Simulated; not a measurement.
# Zn2Ce2, a composed functional: a self-consistent calculation at fixed positions

Program: an electronic-structure code (development build), plane waves with its own PAW datasets. The cell matches entry 9008826 of the Crystallography Open Database, at 0.984 times its volume per atom.

## Input

Lengths are in Å, energies in eV and positions fractional. Keys for the starting density, mixing and convergence are left out.

```yaml
crystal:
  lattice:
    - [3.68017849, 0.0, 0.0]
    - [0.0, 3.68017849, 0.0]
    - [0.0, 0.0, 7.36035697]
  atoms:
    - { symbol: Zn, position: [0.0, 0.0, 0.0] }
    - { symbol: Zn, position: [0.0, 0.0, 0.5] }
    - { symbol: Ce, position: [0.5, 0.5, 0.25], spin: 1.0 }
    - { symbol: Ce, position: [0.5, 0.5, 0.75], spin: -1.0 }
  symmetry: { detect: false, time_reversal: true }
kpoints:
  mp_grid: { grid: [5, 5, 3], shift: [0.5, 0.5, 0.0] }
magnetization:
  spin_polarized: true
scf:
  occupations: { method: cold, width: 0.1276 }
  lower_state_search: "off"
hamiltonian:
  pseudopotentials: { kind: paw }
  xc:
    exchange: { pbe: { weight: 1.0, kappa: 1.197, mu: 0.2658 } }
    correlation: { lyp: 1.0 }
basis:
  ecutwfc: 420
```

## Result

- Free energy: -19940.0919 eV per cell, -4985.0230 eV per atom (its zero depends on the PAW datasets)
- Energy extrapolated to zero smearing: -19940.0932 eV per cell
- Valence electrons: 48
- k-points at the start of the run: 38
- Spin: collinear
- Total spin moment of the cell: about 0.0 μB

Electrons near each atom are the smooth valence density's integral over a sphere (radii in Å: Zn 1.40, Ce 1.40). The spheres may overlap, only waves up to 11 Å⁻¹ are summed, and the values aren't ionic charges. The spin moments are the program's own, from other spheres that don't overlap.

| Atom | Electrons | Spin moment, μB |
|---|---|---|
| Zn 1 | 11.29 | 0.00 |
| Zn 2 | 11.29 | 0.00 |
| Ce 3 | 9.35 | 0.81 |
| Ce 4 | 9.35 | -0.81 |

Long-wave Fourier components of the smooth valence density, as its integral over the cell times exp(-iG·r), in electrons:

| h k l | d, Å | Re | Im |
|---|---|---|---|
| 0 1 0 | 3.680 | 6.54 | 0.00 |
| 1 0 0 | 3.680 | 6.54 | 0.00 |
| 0 0 2 | 3.680 | 6.51 | 0.00 |
| 1 1 0 | 2.602 | 22.4 | 0.00 |
| 1 -1 0 | 2.602 | 22.4 | 0.00 |
| 0 1 2 | 2.602 | 22.4 | 0.00 |
| 0 1 -2 | 2.602 | 22.4 | 0.00 |
| 1 0 2 | 2.602 | 22.4 | 0.00 |
| 1 0 -2 | 2.602 | 22.4 | 0.00 |
| 1 1 2 | 2.125 | 9.14 | 0.00 |
| 1 1 -2 | 2.125 | 9.14 | 0.00 |
| 1 -1 2 | 2.125 | 9.14 | 0.00 |
| 1 -1 -2 | 2.125 | 9.14 | 0.00 |
| 0 2 0 | 1.840 | 13.8 | 0.00 |

This state isn't known to be the ground state. An open f shell has many self-consistent states, and a run often ends in a higher one.
